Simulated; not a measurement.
# AuSi2, PBE: a self-consistent calculation at fixed positions

Program: an electronic-structure code (development build), plane waves with its own PAW datasets. The cell is a known structure type with other elements put in, then strained and with its atoms displaced. It was generated, and needn't be a real material.

## Input

Lengths are in Å, energies in eV and positions fractional. Keys for the starting density, mixing and convergence are left out.

```yaml
crystal:
  lattice:
    - [0.013313, 2.90574, 2.840628]
    - [2.946959, -0.023503, 2.877444]
    - [2.951998, 2.947595, -0.028542]
  atoms:
    - { symbol: Au, position: [0.936844, 0.065124, 0.012414] }
    - { symbol: Si, position: [0.177547, 0.222834, 0.278515] }
    - { symbol: Si, position: [0.723763, 0.718251, 0.686372] }
kpoints:
  mp_grid: { grid: [5, 5, 5], shift: [0.0, 0.5, 0.5] }
magnetization:
  spin_polarized: false
scf:
  occupations: { method: fermi_dirac }
  lower_state_search: "off"
hamiltonian:
  pseudopotentials: { kind: paw }
  xc: pbe
basis:
  ecutwfc: 420
```

## Result

- Free energy: -14419.1047 eV per cell, -4806.3682 eV per atom (its zero depends on the PAW datasets)
- Energy extrapolated to zero smearing: -14419.0799 eV per cell
- Valence electrons: 27
- k-points at the start of the run: 63
- Spin: not polarised

Electrons near each atom are the smooth valence density's integral over a sphere (radii in Å: Au 1.40, Si 1.40). The spheres may overlap, only waves up to 11 Å⁻¹ are summed, and the values aren't ionic charges.

| Atom | Electrons |
|---|---|
| Au 1 | 18.46 |
| Si 2 | 3.64 |
| Si 3 | 3.70 |

Long-wave Fourier components of the smooth valence density, as its integral over the cell times exp(-iG·r), in electrons:

| h k l | d, Å | Re | Im |
|---|---|---|---|
| 0 0 1 | 3.398 | 12.0 | -1.10 |
| 0 1 0 | 3.391 | 11.7 | -5.14 |
| 1 1 1 | 3.353 | 13.1 | -0.94 |
| 1 0 0 | 3.333 | 12.1 | 5.04 |
| 0 1 1 | 2.943 | 8.28 | -5.92 |
| 1 0 1 | 2.938 | 9.06 | 2.78 |
| 1 1 0 | 2.873 | 9.56 | -1.02 |
| 1 1 2 | 2.086 | 7.46 | -1.20 |
| 0 1 -1 | 2.078 | 7.16 | -2.42 |
| 1 -1 0 | 2.073 | 5.26 | 5.38 |
| 1 2 1 | 2.059 | 6.47 | -3.45 |
| 1 0 -1 | 2.053 | 6.55 | 3.36 |
| 2 1 1 | 2.031 | 6.89 | 2.24 |
| 1 0 2 | 1.782 | 5.30 | 1.28 |

This state isn't known to be the ground state.
